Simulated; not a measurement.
# Cu2Ni2Sb4, PBE: a self-consistent calculation at fixed positions

Program: an electronic-structure code (development build), plane waves with its own PAW datasets. The cell is strained, with displaced atoms. It was generated, and needn't be a real material.

## Input

Lengths are in Å, energies in eV and positions fractional. Keys for the starting density, mixing and convergence are left out.

```yaml
crystal:
  lattice:
    - [3.935344, 0.101245, -4.993983]
    - [-1.917087, 3.346901, -0.029246]
    - [4.089562, 0.104614, 5.11557]
  atoms:
    - { symbol: Cu, position: [0.994848, 0.98646, 0.999342] }
    - { symbol: Cu, position: [0.508278, 0.021567, 0.518671] }
    - { symbol: Ni, position: [0.24765, 0.008751, 0.750633] }
    - { symbol: Ni, position: [0.761689, 0.004116, 0.259314] }
    - { symbol: Sb, position: [0.045603, 0.691755, 0.305555] }
    - { symbol: Sb, position: [0.538648, 0.665718, 0.794739] }
    - { symbol: Sb, position: [0.468016, 0.322157, 0.196577] }
    - { symbol: Sb, position: [0.961431, 0.332594, 0.695966] }
kpoints:
  mp_grid: { grid: [3, 5, 3], shift: [0.5, 0.5, 0.0] }
magnetization:
  spin_polarized: false
scf:
  occupations: { method: fermi_dirac }
  lower_state_search: "off"
hamiltonian:
  pseudopotentials: { kind: paw }
  xc: pbe
basis:
  ecutwfc: 420
```

## Result

- Free energy: -50868.2542 eV per cell, -6358.5318 eV per atom (its zero depends on the PAW datasets)
- Energy extrapolated to zero smearing: -50868.1983 eV per cell
- Valence electrons: 134
- k-points at the start of the run: 23
- Spin: not polarised

Electrons near each atom are the smooth valence density's integral over a sphere (radii in Å: Cu 1.40, Ni 1.38, Sb 1.40). The spheres may overlap, only waves up to 11 Å⁻¹ are summed, and the values aren't ionic charges.

| Atom | Electrons |
|---|---|
| Cu 1 | 18.84 |
| Cu 2 | 18.89 |
| Ni 3 | 18.03 |
| Ni 4 | 18.02 |
| Sb 5 | 13.28 |
| Sb 6 | 13.30 |
| Sb 7 | 13.21 |
| Sb 8 | 13.30 |

Long-wave Fourier components of the smooth valence density, as the integral over the cell of the density times exp(-iG·r), in electrons:

| h k l | d, Å | Re | Im |
|---|---|---|---|
| 0 0 1 | 5.863 | -1.65 | 2.41 |
| 1 0 0 | 5.719 | 1.22 | 1.41 |
| 1 0 -1 | 5.053 | -2.17 | 1.67 |
| 0 1 -1 | 3.621 | -1.45 | 2.75 |
| 1 -1 0 | 3.585 | 1.86 | -3.60 |
| 1 0 1 | 3.532 | 38.5 | -3.59 |
| 0 1 0 | 3.395 | 41.7 | -1.65 |
| 1 -1 1 | 3.375 | 39.5 | -2.00 |
| 1 0 -2 | 3.072 | 0.70 | -3.37 |
| 2 0 -1 | 3.010 | -0.84 | 0.77 |
| 0 0 2 | 2.932 | -26.0 | -2.19 |
| 2 0 0 | 2.860 | 31.8 | -0.29 |
| 0 1 -2 | 2.841 | 32.2 | 0.65 |
| 1 1 -1 | 2.819 | -26.9 | 3.14 |

This state isn't known to be the ground state. Spin polarisation was switched off, and a magnetic state may lie much lower.
